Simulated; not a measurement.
# SmRhMn, PBE: a self-consistent calculation at fixed positions

Program: an electronic-structure code (development build), plane waves with its own PAW datasets. The cell is a known structure type with other elements put in, then strained and with its atoms displaced. It was generated, and needn't be a real material.

## Input

Lengths are in Å, energies in eV and positions fractional. Keys for the starting density, mixing and convergence are left out.

```yaml
crystal:
  lattice:
    - [-0.0222, 2.970693, 2.941324]
    - [3.092711, -0.057819, 2.976943]
    - [3.100203, 3.013803, -0.06531]
  atoms:
    - { symbol: Sm, position: [0.928127, 0.009711, 0.029967] }
    - { symbol: Rh, position: [0.194866, 0.282397, 0.252936] }
    - { symbol: Mn, position: [0.453005, 0.515252, 0.509275] }
kpoints:
  mp_grid: { grid: [5, 5, 5], shift: [0.0, 0.5, 0.5] }
magnetization:
  spin_polarized: false
scf:
  occupations: { method: fermi_dirac }
  lower_state_search: "off"
hamiltonian:
  pseudopotentials: { kind: paw }
  xc: pbe
basis:
  ecutwfc: 420
```

## Result

- Free energy: -18540.7757 eV per cell, -6180.2586 eV per atom (its zero depends on the PAW datasets)
- Energy extrapolated to zero smearing: -18540.4526 eV per cell
- Valence electrons: 48
- k-points at the start of the run: 63
- Spin: not polarised

Electrons near each atom are the smooth valence density's integral over a sphere (radii in Å: Sm 1.40, Rh 1.40, Mn 1.40). The spheres may overlap, only waves up to 11 Å⁻¹ are summed, and the values aren't ionic charges.

| Atom | Electrons |
|---|---|
| Sm 1 | 14.09 |
| Rh 2 | 16.59 |
| Mn 3 | 14.48 |

Long-wave Fourier components of the smooth valence density, as its integral over the cell times exp(-iG·r), in electrons:

| h k l | d, Å | Re | Im |
|---|---|---|---|
| 0 0 1 | 3.555 | -1.74 | -13.3 |
| 0 1 0 | 3.543 | -3.77 | -11.4 |
| 1 0 0 | 3.485 | 2.15 | -10.2 |
| 1 1 1 | 3.452 | -2.99 | 12.2 |
| 0 1 1 | 3.107 | 8.42 | -1.41 |
| 1 0 1 | 3.020 | 8.36 | 1.24 |
| 1 1 0 | 2.990 | 7.56 | 3.83 |
| 1 -1 0 | 2.171 | 18.9 | 9.83 |
| 1 0 -1 | 2.165 | 19.2 | 8.90 |
| 0 1 -1 | 2.162 | 21.1 | -0.94 |
| 1 1 2 | 2.160 | 21.2 | 1.55 |
| 1 2 1 | 2.144 | 21.0 | 0.59 |
| 2 1 1 | 2.090 | 17.7 | 9.83 |
| 0 1 2 | 1.871 | -1.42 | 5.29 |

This state isn't known to be the ground state.
